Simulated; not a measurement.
# Bi2TaBeO4, PBEsol: a self-consistent calculation at fixed positions

Program: an electronic-structure code (development build), plane waves with its own PAW datasets. The cell is a crystal's, with a point defect. It was generated, and needn't be a real material.

## Input

Lengths are in Å, energies in eV and positions fractional. Keys for the starting density, mixing and convergence are left out.

```yaml
crystal:
  lattice:
    - [3.517695, -0.001193, -0.000228]
    - [-0.001193, 3.516566, -0.000779]
    - [-0.000556, -0.001898, 8.566454]
  atoms:
    - { symbol: Bi, position: [0.483719, 0.487785, 0.737425] }
    - { symbol: Bi, position: [0.53512, 0.517077, 0.261878] }
    - { symbol: Ta, position: [0.029317, 0.040362, 0.979779] }
    - { symbol: Be, position: [0.969784, 0.981398, 0.496005] }
    - { symbol: O, position: [0.534973, 0.983542, 0.856847] }
    - { symbol: O, position: [0.97296, 0.524803, 0.85125] }
    - { symbol: O, position: [0.519772, 0.990556, 0.148202] }
    - { symbol: O, position: [0.038508, 0.507009, 0.162222] }
kpoints:
  mp_grid: { grid: [5, 5, 2], shift: [0.5, 0.5, 0.5] }
magnetization:
  spin_polarized: false
scf:
  occupations: { method: fermi_dirac, width: 0.0452 }
  lower_state_search: "off"
hamiltonian:
  pseudopotentials: { kind: paw }
  xc: pbesol
basis:
  ecutwfc: 420
```

## Result

- Free energy: -36616.1183 eV per cell, -4577.0148 eV per atom (its zero depends on the PAW datasets)
- Energy extrapolated to zero smearing: -36616.0997 eV per cell
- Valence electrons: 69
- k-points at the start of the run: 25
- Spin: not polarised

Electrons near each atom are the smooth valence density's integral over a sphere (radii in Å: Bi 1.40, Ta 1.40, Be 1.31, O 0.95). The spheres may overlap, only waves up to 11 Å⁻¹ are summed, and the values aren't ionic charges.

| Atom | Electrons |
|---|---|
| Bi 1 | 13.42 |
| Bi 2 | 13.62 |
| Ta 3 | 11.60 |
| Be 4 | 1.31 |
| O 5 | 5.96 |
| O 6 | 5.97 |
| O 7 | 5.89 |
| O 8 | 5.91 |

Long-wave Fourier components of the smooth valence density, as its integral over the cell times exp(-iG·r), in electrons:

| h k l | d, Å | Re | Im |
|---|---|---|---|
| 0 0 1 | 8.566 | 21.3 | 1.03 |
| 0 0 2 | 4.283 | -17.5 | 2.55 |
| 1 0 0 | 3.518 | -9.81 | 1.09 |
| 0 1 0 | 3.517 | -9.99 | 0.15 |
| 1 0 -1 | 3.254 | 6.24 | -1.37 |
| 1 0 1 | 3.254 | 8.25 | 0.10 |
| 0 1 -1 | 3.254 | 6.89 | -1.90 |
| 0 1 1 | 3.253 | 9.36 | 0.17 |
| 0 0 3 | 2.856 | -7.36 | 3.78 |
| 1 0 -2 | 2.719 | 20.6 | -3.68 |
| 0 1 -2 | 2.719 | 21.0 | -3.29 |
| 1 0 2 | 2.718 | 16.5 | -0.11 |
| 0 1 2 | 2.717 | 20.0 | -0.73 |
| 1 -1 0 | 2.488 | 2.82 | 1.29 |

This state isn't known to be the ground state.
